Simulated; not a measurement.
# BrB2O6Zn, a composed functional: a self-consistent calculation at fixed positions

Program: an electronic-structure code (development build), plane waves with its own PAW datasets. The cell is a known structure type with other elements put in, then strained and with its atoms displaced. It was generated, and needn't be a real material.

## Input

Lengths are in Å, energies in eV and positions fractional. Keys for the starting density, mixing and convergence are left out.

```yaml
crystal:
  lattice:
    - [2.286552, 3.932019, 0.05703]
    - [-2.408035, 4.002157, 0.07179]
    - [-2.383146, 1.436064, 4.844696]
  atoms:
    - { symbol: Br, position: [0.507012, 0.991948, 0.501347] }
    - { symbol: B, position: [0.268996, 0.462264, 0.807333] }
    - { symbol: B, position: [0.728617, 0.551199, 0.18718] }
    - { symbol: O, position: [0.522176, 0.248, 0.722003] }
    - { symbol: O, position: [0.244032, 0.786953, 0.733755] }
    - { symbol: O, position: [0.962451, 0.499205, 0.733906] }
    - { symbol: O, position: [0.470546, 0.752908, 0.270356] }
    - { symbol: O, position: [0.759549, 0.209189, 0.269039] }
    - { symbol: O, position: [0.01844, 0.518191, 0.246467] }
    - { symbol: Zn, position: [0.988448, 0.003296, 0.002886] }
kpoints:
  mp_grid: { grid: [5, 5, 4], shift: [0.0, 0.0, 0.0] }
magnetization:
  spin_polarized: false
scf:
  occupations: { method: fermi_dirac }
  lower_state_search: "off"
hamiltonian:
  pseudopotentials: { kind: paw }
  xc: { exchange: { b88: 0.19, rpbe: 0.81 }, correlation: lyp }
basis:
  ecutwfc: 420
```

## Result

- Free energy: -9840.0887 eV per cell, -984.0089 eV per atom (its zero depends on the PAW datasets)
- Energy extrapolated to zero smearing: -9839.9969 eV per cell
- Valence electrons: 61
- k-points at the start of the run: 51
- Spin: not polarised

Electrons near each atom are the smooth valence density's integral over a sphere (radii in Å: Br 1.40, B 1.15, O 0.95, Zn 1.40). The spheres may overlap, only waves up to 11 Å⁻¹ are summed, and the values aren't ionic charges.

| Atom | Electrons |
|---|---|
| Br 1 | 6.35 |
| B 2 | 5.67 |
| B 3 | 5.93 |
| O 4 | 5.88 |
| O 5 | 5.93 |
| O 6 | 5.90 |
| O 7 | 5.90 |
| O 8 | 5.89 |
| O 9 | 5.98 |
| Zn 10 | 11.62 |

Long-wave Fourier components of the smooth valence density, as its integral over the cell times exp(-iG·r), in electrons:

| h k l | d, Å | Re | Im |
|---|---|---|---|
| 0 0 1 | 4.814 | 3.71 | -0.21 |
| 0 1 1 | 3.960 | 6.46 | -0.29 |
| 1 0 0 | 3.854 | 5.81 | 1.19 |
| 1 1 0 | 3.792 | 6.80 | 0.46 |
| 0 1 0 | 3.528 | 2.26 | 0.66 |
| 1 1 1 | 3.523 | 3.12 | 0.14 |
| 1 0 -1 | 3.473 | 4.03 | 0.79 |
| 0 1 2 | 2.737 | 17.5 | 0.05 |
| 1 0 1 | 2.691 | 18.0 | -0.01 |
| 1 1 -1 | 2.627 | 15.2 | 0.47 |
| 0 0 2 | 2.407 | -14.5 | -1.49 |
| 1 1 2 | 2.371 | 5.86 | 1.25 |
| 1 -1 -1 | 2.346 | 1.25 | 0.73 |
| 0 1 -1 | 2.336 | 4.42 | 0.31 |

This state isn't known to be the ground state.
